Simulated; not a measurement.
# Fe3Sn, a composed functional: a self-consistent calculation at fixed positions

Program: an electronic-structure code (development build), plane waves with its own PAW datasets. The cell is a known structure type with other elements put in, at an estimated volume. It was generated, and needn't be a real material.

## Input

Lengths are in Å, energies in eV and positions fractional. Keys for the starting density, mixing and convergence are left out.

```yaml
crystal:
  lattice:
    - [3.90375614, 0.0, 0.0]
    - [0.0, 3.90375614, 0.0]
    - [0.0, 0.0, 3.56805197]
  atoms:
    - { symbol: Fe, position: [0.0, 0.5, 0.5], spin: 4.0 }
    - { symbol: Fe, position: [0.5, 0.0, 0.5], spin: 4.0 }
    - { symbol: Sn, position: [0.0, 0.0, 0.0] }
    - { symbol: Fe, position: [0.5, 0.5, 0.0], spin: 4.0 }
kpoints:
  mp_grid: { grid: [3, 3, 3], shift: [0, 0, 0] }
magnetization:
  spin_polarized: true
scf:
  occupations: { method: fermi_dirac }
hamiltonian:
  pseudopotentials: { kind: paw }
  xc:
    exchange: hjs_pbesol
    correlation: pbesol
    exx: { coeff: 0.27, omega: 0.26 }
basis:
  ecutwfc: 420
```

## Result

The hybrid ran on the mesh above. Its free energy and density were then corrected to a 5×5×5 mesh, by adding the change that a PBEsol run showed between the two meshes.

- Free energy: -19347.5779 eV per cell, -4836.8945 eV per atom (its zero depends on the PAW datasets)
- Valence electrons: 62
- Spin: collinear
- Total spin moment of the cell: about 7.6 μB

Electrons near each atom are the smooth valence density's integral over a sphere (radii in Å: Fe 1.40, Sn 1.40). The spheres may overlap, only waves up to 11 Å⁻¹ are summed, and the values aren't ionic charges. The spin moments are the program's own, from other spheres that don't overlap.

| Atom | Electrons | Spin moment, μB |
|---|---|---|
| Fe 1 | 15.78 | 2.92 |
| Fe 2 | 15.78 | 2.94 |
| Sn 3 | 12.71 | -0.14 |
| Fe 4 | 15.70 | 3.04 |

Long-wave Fourier components of the smooth valence density, as the integral over the cell of the density times exp(-iG·r), in electrons:

| h k l | d, Å | Re | Im |
|---|---|---|---|
| 0 1 0 | 3.904 | -3.10 | 0.00 |
| 1 0 0 | 3.904 | -3.09 | 0.00 |
| 0 0 1 | 3.568 | -3.23 | 0.00 |
| 1 1 0 | 2.760 | -3.26 | 0.00 |
| 1 -1 0 | 2.760 | -3.27 | 0.00 |
| 0 1 1 | 2.634 | -3.25 | 0.00 |
| 0 1 -1 | 2.634 | -3.25 | 0.00 |
| 1 0 1 | 2.634 | -3.26 | 0.00 |
| 1 0 -1 | 2.634 | -3.26 | 0.00 |
| 1 1 1 | 2.183 | 33.0 | 0.00 |
| 1 1 -1 | 2.183 | 33.0 | 0.00 |
| 1 -1 1 | 2.183 | 33.1 | 0.00 |
| 1 -1 -1 | 2.183 | 33.1 | 0.00 |
| 0 2 0 | 1.952 | 29.5 | 0.00 |

This state isn't known to be the ground state. The atoms' spin moments are those before the correction to the finer mesh.
